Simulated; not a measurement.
# Se2O6Pb2, a composed functional: a self-consistent calculation at fixed positions

Program: an electronic-structure code (development build), plane waves with its own PAW datasets. The cell is strained, with displaced atoms. It was generated, and needn't be a real material.

## Input

Lengths are in Å, energies in eV and positions fractional. Keys for the starting density, mixing and convergence are left out.

```yaml
crystal:
  lattice:
    - [5.305408, -0.115119, 4.295353]
    - [-0.100112, 5.279015, -0.027488]
    - [-1.766843, 0.011117, 4.255265]
  atoms:
    - { symbol: Se, position: [0.345867, 0.780106, 0.573292] }
    - { symbol: Se, position: [0.658174, 0.255351, 0.437497] }
    - { symbol: O, position: [0.836704, 0.014138, 0.277116] }
    - { symbol: O, position: [0.182805, 0.527203, 0.714654] }
    - { symbol: O, position: [0.177345, 0.95149, 0.674532] }
    - { symbol: O, position: [0.800688, 0.47689, 0.324601] }
    - { symbol: Pb, position: [0.206506, 0.234667, 0.138046] }
    - { symbol: Pb, position: [0.775392, 0.764834, 0.86507] }
    - { symbol: O, position: [0.63245, 0.230217, 0.791897] }
    - { symbol: O, position: [0.369579, 0.744654, 0.201816] }
kpoints:
  mp_grid: { grid: [2, 2, 3], shift: [0, 0, 0] }
magnetization:
  spin_polarized: false
scf:
  occupations: { method: methfessel_paxton, width: 0.0563 }
hamiltonian:
  pseudopotentials: { kind: paw }
  xc:
    exchange: pbe
    correlation: pbe
    exx: { coeff: 0.222, omega: 0.131 }
basis:
  ecutwfc: 420
```

## Result

The hybrid ran on the mesh above. Its free energy and density were then corrected to a 3×4×4 mesh, by adding the change that a PBE run showed between the two meshes.

- Free energy: -38155.0375 eV per cell, -3815.5038 eV per atom (its zero depends on the PAW datasets)
- Valence electrons: 96
- k-points at the start of the run: 8
- Spin: not polarised

Electrons near each atom are the smooth valence density's integral over a sphere (radii in Å: Se 1.40, O 0.95, Pb 1.40). The spheres may overlap, only waves up to 11 Å⁻¹ are summed, and the values aren't ionic charges.

| Atom | Electrons |
|---|---|
| Se 1 | 18.04 |
| Se 2 | 17.98 |
| O 3 | 5.70 |
| O 4 | 5.77 |
| O 5 | 6.16 |
| O 6 | 6.08 |
| Pb 7 | 11.68 |
| Pb 8 | 11.70 |
| O 9 | 5.89 |
| O 10 | 5.78 |

Long-wave Fourier components of the smooth valence density, as its integral over the cell times exp(-iG·r), in electrons:

| h k l | d, Å | Re | Im |
|---|---|---|---|
| 1 0 0 | 6.543 | -9.02 | 0.48 |
| 0 1 0 | 5.276 | 4.51 | 1.16 |
| 0 0 1 | 4.419 | -14.2 | 0.64 |
| 1 0 1 | 4.265 | 15.5 | -1.44 |
| 1 -1 0 | 4.185 | -12.8 | -1.18 |
| 1 1 0 | 4.034 | 12.9 | -2.49 |
| 0 1 1 | 3.413 | -16.0 | 1.10 |
| 0 1 -1 | 3.362 | 15.5 | -0.38 |
| 1 -1 1 | 3.333 | 30.7 | 1.53 |
| 1 1 1 | 3.301 | -31.5 | 2.17 |
| 2 0 0 | 3.272 | -35.7 | -1.74 |
| 1 0 -1 | 3.259 | 4.14 | 1.03 |
| 2 0 1 | 3.080 | 10.8 | -0.93 |
| 2 -1 0 | 2.829 | 30.9 | 3.03 |

This state isn't known to be the ground state.
